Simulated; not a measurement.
# Ba16O16, r2SCAN +U: a self-consistent calculation at fixed positions

Program: an electronic-structure code (development build), plane waves with its own PAW datasets. The cell is a crystal's, with a point defect. It was generated, and needn't be a real material.

## Input

Lengths are in Å, energies in eV and positions fractional. Keys for the starting density, mixing and convergence are left out.

```yaml
crystal:
  lattice:
    - [-5.61606436, 5.61606436, 5.61606436]
    - [5.61606436, -5.61606436, 5.61606436]
    - [5.61606436, 5.61606436, -5.61606436]
  atoms:
    - { symbol: Ba, position: [0.989357069, 0.989357069, 0.0] }
    - { symbol: Ba, position: [0.989357069, 0.25, 0.739357069] }
    - { symbol: Ba, position: [0.0, 0.5, 0.5] }
    - { symbol: Ba, position: [0.0, 0.75, 0.25] }
    - { symbol: Ba, position: [0.25, 0.989357069, 0.739357069] }
    - { symbol: Ba, position: [0.25, 0.25, 0.5] }
    - { symbol: Ba, position: [0.25, 0.510642931, 0.260642931] }
    - { symbol: Ba, position: [0.25, 0.75, 0.0] }
    - { symbol: Ba, position: [0.5, 0.0, 0.5] }
    - { symbol: Ba, position: [0.510642931, 0.25, 0.260642931] }
    - { symbol: Ba, position: [0.510642931, 0.510642931, 0.0] }
    - { symbol: Ba, position: [0.5, 0.75, 0.75] }
    - { symbol: Ba, position: [0.75, 0.0, 0.25] }
    - { symbol: Ba, position: [0.75, 0.25, 0.0] }
    - { symbol: Ba, position: [0.75, 0.5, 0.75] }
    - { symbol: Ba, position: [0.75, 0.75, 0.5] }
    - { symbol: O, position: [0.5, 0.5, 0.5] }
    - { symbol: O, position: [0.5, 0.75, 0.25] }
    - { symbol: O, position: [0.5, 0.0, 0.0] }
    - { symbol: O, position: [0.5, 0.25, 0.75] }
    - { symbol: O, position: [0.75, 0.5, 0.25] }
    - { symbol: O, position: [0.75, 0.75, 0.0] }
    - { symbol: O, position: [0.75, 0.0, 0.75] }
    - { symbol: O, position: [0.75, 0.25, 0.5] }
    - { symbol: O, position: [0.0, 0.5, 0.0] }
    - { symbol: O, position: [0.0, 0.75, 0.75] }
    - { symbol: O, position: [0.0, 0.0, 0.5] }
    - { symbol: O, position: [0.0, 0.25, 0.25] }
    - { symbol: O, position: [0.25, 0.5, 0.75] }
    - { symbol: O, position: [0.25, 0.75, 0.5] }
    - { symbol: O, position: [0.25, 0.0, 0.25] }
    - { symbol: O, position: [0.25, 0.25, 0.0], spin: 1.0 }
kpoints:
  mp_grid: { grid: [3, 3, 3], shift: [0.5, 0.5, 0.5] }
magnetization:
  spin_polarized: true
scf:
  occupations: { method: fermi_dirac, width: 0.0507 }
hamiltonian:
  pseudopotentials: { kind: paw }
  xc: r2scan
  hubbard:
    projectors: all-electron-ortho-atomic
    sites: [{ species: O, l: p, u_eff: 6.12 }]
basis:
  ecutwfc: 500
total_charge: 1
```

## Result

- Free energy: -104561.0232 eV per cell, -3267.5320 eV per atom (its zero depends on the PAW datasets)
- Energy extrapolated to zero smearing: -104561.0232 eV per cell
- Valence electrons: 255
- k-points at the start of the run: 14 (the crystal's symmetry wasn't imposed)
- Spin: collinear

Electrons near each atom are the smooth valence density's integral over a sphere (radii in Å: Ba 1.40, O 0.95). The spheres may overlap, only waves up to 11 Å⁻¹ are summed, and the values aren't ionic charges. The spin moments are the program's own, from other spheres that don't overlap.

| Atom | Electrons | Spin moment, μB |
|---|---|---|
| Ba 1 | 7.34 | 0.01 |
| Ba 2 | 7.35 | 0.00 |
| Ba 3 | 7.35 | 0.00 |
| Ba 4 | 7.35 | 0.00 |
| Ba 5 | 7.35 | 0.00 |
| Ba 6 | 7.35 | 0.00 |
| Ba 7 | 7.35 | 0.00 |
| Ba 8 | 7.35 | 0.00 |
| Ba 9 | 7.35 | 0.00 |
| Ba 10 | 7.35 | 0.00 |
| Ba 11 | 7.34 | 0.01 |
| Ba 12 | 7.35 | 0.00 |
| Ba 13 | 7.35 | 0.00 |
| Ba 14 | 7.35 | 0.00 |
| Ba 15 | 7.35 | 0.00 |
| Ba 16 | 7.35 | 0.00 |
| O 17 | 5.68 | 0.00 |
| O 18 | 5.68 | 0.00 |
| O 19 | 5.68 | 0.00 |
| O 20 | 5.68 | 0.00 |
| O 21 | 5.68 | 0.00 |
| O 22 | 5.70 | 0.01 |
| O 23 | 5.68 | 0.00 |
| O 24 | 5.70 | 0.00 |
| O 25 | 5.68 | 0.00 |
| O 26 | 5.68 | 0.00 |
| O 27 | 5.68 | 0.00 |
| O 28 | 5.68 | 0.00 |
| O 29 | 5.68 | 0.00 |
| O 30 | 5.70 | 0.00 |
| O 31 | 5.68 | 0.00 |
| O 32 | 5.44 | 0.93 |

Long-wave Fourier components of the smooth valence density, as its integral over the cell times exp(-iG·r), in electrons:

| h k l | d, Å | Re | Im |
|---|---|---|---|
| 1 0 -1 | 7.942 | 0.00 | 2.44 |
| 1 -1 0 | 7.942 | -2.49 | 0.00 |
| 0 0 1 | 7.942 | -2.49 | 0.00 |
| 0 1 0 | 7.942 | 0.00 | 2.44 |
| 0 1 -1 | 7.942 | 0.00 | 2.44 |
| 1 0 0 | 7.942 | 0.00 | 2.44 |
| 1 1 -1 | 5.616 | 0.28 | 0.00 |
| 1 -1 1 | 5.616 | -0.42 | 0.00 |
| 1 -1 -1 | 5.616 | -0.42 | 0.00 |
| 2 -1 -1 | 4.585 | 0.00 | 1.82 |
| 0 1 1 | 4.585 | 0.00 | 1.82 |
| 0 1 -2 | 4.585 | 0.00 | 1.82 |
| 0 2 -1 | 4.585 | 1.76 | 0.00 |
| 1 0 1 | 4.585 | 0.00 | 1.82 |

This state isn't known to be the ground state.
